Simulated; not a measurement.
# SnLi, PBE: a self-consistent calculation at fixed positions

Program: an electronic-structure code (development build), plane waves with its own PAW datasets. The system is an isolated atom, molecule or cluster in a periodic box.

## Input

Lengths are in Å, energies in eV and positions fractional. Keys for the starting density, mixing and convergence are left out.

```yaml
crystal:
  lattice:
    - [13.163048, 0.0, 0.0]
    - [0.0, 12.878359, 0.0]
    - [0.0, 0.0, 11.160648]
  atoms:
    - { symbol: Sn, position: [0.403764, 0.189944, 0.26903] }
    - { symbol: Li, position: [0.163456, 0.102623, 0.2817] }
kpoints:
  mp_grid: { grid: [1, 1, 1], shift: [0.0, 0.0, 0.0] }
magnetization:
  spin_polarized: false
scf:
  occupations: { method: fermi_dirac, width: 0.1154 }
  lower_state_search: "off"
hamiltonian:
  pseudopotentials: { kind: paw }
  xc: pbe
basis:
  ecutwfc: 420
```

## Result

- Free energy: -6225.1368 eV per cell, -3112.5684 eV per atom (its zero depends on the PAW datasets)
- Energy extrapolated to zero smearing: -6224.9796 eV per cell
- Valence electrons: 17
- k-points at the start of the run: 1
- Spin: not polarised

Electrons near each atom are the smooth valence density's integral over a sphere (radii in Å: Sn 1.40, Li 1.40). The spheres may overlap, only waves up to 11 Å⁻¹ are summed, and the values aren't ionic charges.

| Atom | Electrons |
|---|---|
| Sn 1 | 11.98 |
| Li 2 | 2.22 |

Long-wave Fourier components of the smooth valence density, as its integral over the cell times exp(-iG·r), in electrons:

| h k l | d, Å | Re | Im |
|---|---|---|---|
| 1 0 0 | 13.163 | -9.93 | -10.1 |
| 0 1 0 | 12.878 | 7.13 | -14.3 |
| 0 0 1 | 11.161 | -2.12 | -15.9 |
| 1 1 0 | 9.205 | -11.3 | 4.69 |
| 1 -1 0 | 9.205 | 5.31 | -13.8 |
| 1 0 1 | 8.513 | -8.47 | 10.7 |
| 1 0 -1 | 8.513 | 10.5 | -8.07 |
| 0 1 1 | 8.434 | -14.4 | -4.95 |
| 0 1 -1 | 8.434 | 12.5 | 8.43 |
| 1 1 1 | 7.101 | 5.80 | 10.3 |
| 1 1 -1 | 7.101 | -3.16 | -11.0 |
| 1 -1 1 | 7.101 | -13.8 | -3.34 |
| 1 -1 -1 | 7.101 | 12.3 | 6.63 |
| 2 0 0 | 6.582 | 2.89 | 9.33 |

This state isn't known to be the ground state.
